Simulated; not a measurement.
# MnRu, PBEsol with spin-orbit coupling: a self-consistent calculation at fixed positions

Program: an electronic-structure code (development build), plane waves with its own PAW datasets. The cell is a known structure type with other elements put in, then strained and with its atoms displaced. It was generated, and needn't be a real material.

## Input

Lengths are in Å, energies in eV and positions fractional. Keys for the starting density, mixing and convergence are left out.

```yaml
crystal:
  lattice:
    - [2.87662, 0.006563, -0.029517]
    - [0.006563, 2.921642, -0.020031]
    - [-0.029517, -0.020031, 2.918189]
  atoms:
    - { symbol: Mn, position: [0.001354, 0.980589, 0.998394] }
    - { symbol: Ru, position: [0.511808, 0.498891, 0.489522] }
kpoints:
  mp_grid: { grid: [6, 6, 6], shift: [0.0, 0.0, 0.5] }
magnetization:
  noncollinear: true
  spin_orbit: true
scf:
  occupations: { method: fermi_dirac }
hamiltonian:
  pseudopotentials: { kind: paw_fr }
  xc: pbesol
basis:
  ecutwfc: 420
```

## Result

- Free energy: -9686.2993 eV per cell, -4843.1496 eV per atom (its zero depends on the PAW datasets)
- Energy extrapolated to zero smearing: -9686.2247 eV per cell
- Valence electrons: 31
- k-points at the start of the run: 108
- Spin: spinor wavefunctions, with every site's spin moment under 0.01 μB

Electrons near each atom are the smooth valence density's integral over a sphere (radii in Å: Mn 1.40, Ru 1.40). The spheres may overlap, only waves up to 11 Å⁻¹ are summed, and the values aren't ionic charges.

| Atom | Electrons |
|---|---|
| Mn 1 | 15.16 |
| Ru 2 | 15.49 |

Long-wave Fourier components of the smooth valence density, as its integral over the cell times exp(-iG·r), in electrons:

| h k l | d, Å | Re | Im |
|---|---|---|---|
| 0 1 0 | 2.921 | 0.77 | 1.20 |
| 0 0 1 | 2.917 | 0.88 | -0.52 |
| 1 0 0 | 2.876 | 0.91 | 0.61 |
| 0 1 -1 | 2.079 | 13.8 | 0.51 |
| 1 0 -1 | 2.069 | 13.7 | -0.98 |
| 1 1 0 | 2.054 | 13.5 | 0.47 |
| 0 1 1 | 2.050 | 13.5 | 1.44 |
| 1 -1 0 | 2.045 | 13.4 | -1.47 |
| 1 0 1 | 2.028 | 13.4 | -0.04 |
| 1 1 -1 | 1.699 | 1.96 | 1.19 |
| 1 -1 -1 | 1.679 | 1.96 | -0.25 |
| 1 -1 1 | 1.671 | 1.93 | -0.66 |
| 1 1 1 | 1.661 | 1.94 | 0.74 |
| 0 2 0 | 1.461 | 7.62 | 1.23 |

A later search on this cell and these settings reached a lower state, so the state above isn't the ground state.
